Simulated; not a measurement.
# Si2Os2Nd, PBE +U: a self-consistent calculation at fixed positions

Program: an electronic-structure code (development build), plane waves with its own PAW datasets. The cell matches entry 1538246 of the Crystallography Open Database, at 1.018 times its volume per atom.

## Input

Lengths are in Å, energies in eV and positions fractional. Keys for the starting density, mixing and convergence are left out.

```yaml
crystal:
  lattice:
    - [-2.09397454, 2.09397454, 4.96820417]
    - [2.09397454, -2.09397454, 4.96820417]
    - [2.09397454, 2.09397454, -4.96820417]
  atoms:
    - { symbol: Si, position: [0.375, 0.375, 0.0] }
    - { symbol: Si, position: [0.625, 0.625, 0.0] }
    - { symbol: Os, position: [0.75, 0.25, 0.5], spin: 2.0 }
    - { symbol: Os, position: [0.25, 0.75, 0.5], spin: 2.0 }
    - { symbol: Nd, position: [0.0, 0.0, 0.0], spin: 3.0 }
kpoints:
  mp_grid: { grid: [5, 5, 6], shift: [0.5, 0.5, 0.0] }
magnetization:
  spin_polarized: true
scf:
  occupations: { method: fermi_dirac }
hamiltonian:
  pseudopotentials: { kind: paw }
  xc: pbe
  hubbard:
    projectors: all-electron-ortho-atomic
    sites:
      - { species: Nd, l: f, u_eff: 3.54 }
      - { species: Os, l: d, u_eff: 0.9 }
basis:
  ecutwfc: 420
```

## Result

- Free energy: -31372.6854 eV per cell, -6274.5371 eV per atom (its zero depends on the PAW datasets)
- Energy extrapolated to zero smearing: -31372.6362 eV per cell
- Valence electrons: 54
- k-points at the start of the run: 76 (the crystal's symmetry wasn't imposed)
- Spin: collinear
- Total spin moment of the cell: about 3.1 μB

Electrons near each atom are the smooth valence density's integral over a sphere (radii in Å: Si 1.40, Os 1.40, Nd 1.40). The spheres may overlap, only waves up to 11 Å⁻¹ are summed, and the values aren't ionic charges. The spin moments are the program's own, from other spheres that don't overlap.

| Atom | Electrons | Spin moment, μB |
|---|---|---|
| Si 1 | 3.97 | 0.00 |
| Si 2 | 3.97 | 0.00 |
| Os 3 | 15.06 | -0.03 |
| Os 4 | 15.06 | -0.03 |
| Nd 5 | 11.49 | 3.03 |

Long-wave Fourier components of the smooth valence density, as its integral over the cell times exp(-iG·r), in electrons:

| h k l | d, Å | Re | Im |
|---|---|---|---|
| 1 1 -1 | 4.968 | -15.7 | 0.00 |
| 0 1 0 | 3.859 | 5.87 | 0.00 |
| 0 1 -1 | 3.859 | 5.87 | 0.00 |
| 1 0 0 | 3.859 | 5.87 | 0.00 |
| 1 0 -1 | 3.859 | 5.87 | 0.00 |
| 0 0 1 | 2.961 | -9.52 | 0.00 |
| 1 -1 0 | 2.961 | -9.52 | 0.00 |
| 1 2 -2 | 2.598 | 6.23 | 0.00 |
| 1 2 -1 | 2.598 | 6.22 | 0.00 |
| 2 1 -2 | 2.598 | 6.22 | 0.00 |
| 2 1 -1 | 2.598 | 6.22 | 0.00 |
| 0 2 -1 | 2.544 | 20.0 | 0.00 |
| 1 1 0 | 2.544 | 20.0 | 0.00 |
| 1 1 -2 | 2.544 | 20.0 | 0.00 |

This state isn't known to be the ground state. An open f shell has many self-consistent states, and a run often ends in a higher one.
